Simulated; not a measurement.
# BaTe2Au2, PBE: a self-consistent calculation at fixed positions

Program: an electronic-structure code (development build), plane waves with its own PAW datasets. The cell is a known structure type with other elements put in, at an estimated volume. It was generated, and needn't be a real material.

## Input

Lengths are in Å, energies in eV and positions fractional. Keys for the starting density, mixing and convergence are left out.

```yaml
crystal:
  lattice:
    - [0.0, 4.318886, 0.0]
    - [4.318886, 0.0, 0.0]
    - [2.159443, 2.159443, -7.047855]
  atoms:
    - { symbol: Ba, position: [0.0, 0.0, 0.0] }
    - { symbol: Te, position: [0.3614, 0.3614, 0.2772] }
    - { symbol: Te, position: [0.6386, 0.6386, 0.7228] }
    - { symbol: Au, position: [0.75, 0.25, 0.5] }
    - { symbol: Au, position: [0.25, 0.75, 0.5] }
kpoints:
  mp_grid: { grid: [4, 4, 3], shift: [0.5, 0.5, 0.0] }
magnetization:
  spin_polarized: false
scf:
  occupations: { method: fermi_dirac }
  lower_state_search: "off"
hamiltonian:
  pseudopotentials: { kind: paw }
  xc: pbe
basis:
  ecutwfc: 420
```

## Result

- Free energy: -46210.1364 eV per cell, -9242.0273 eV per atom (its zero depends on the PAW datasets)
- Energy extrapolated to zero smearing: -46210.1290 eV per cell
- Valence electrons: 80
- k-points at the start of the run: 16
- Spin: not polarised

Electrons near each atom are the smooth valence density's integral over a sphere (radii in Å: Ba 1.40, Te 1.40, Au 1.40). The spheres may overlap, only waves up to 11 Å⁻¹ are summed, and the values aren't ionic charges.

| Atom | Electrons |
|---|---|
| Ba 1 | 7.35 |
| Te 2 | 14.32 |
| Te 3 | 14.32 |
| Au 4 | 18.03 |
| Au 5 | 18.03 |

Long-wave Fourier components of the smooth valence density, as its integral over the cell times exp(-iG·r), in electrons:

| h k l | d, Å | Re | Im |
|---|---|---|---|
| 0 0 1 | 7.048 | -31.5 | 0.00 |
| 0 1 0 | 4.129 | -9.90 | 0.00 |
| 0 1 1 | 4.129 | -9.90 | 0.00 |
| 1 0 0 | 4.129 | -9.90 | 0.00 |
| 1 0 1 | 4.129 | -9.90 | 0.00 |
| 0 0 2 | 3.524 | 10.7 | 0.00 |
| 0 1 2 | 3.180 | 20.7 | 0.00 |
| 0 1 -1 | 3.180 | 20.7 | 0.00 |
| 1 0 2 | 3.180 | 20.7 | 0.00 |
| 1 0 -1 | 3.180 | 20.7 | 0.00 |
| 1 1 1 | 3.054 | -1.26 | 0.00 |
| 1 -1 0 | 3.054 | -1.26 | 0.00 |
| 1 1 0 | 2.802 | 22.0 | 0.00 |
| 1 1 2 | 2.802 | 22.0 | 0.00 |

This state isn't known to be the ground state.
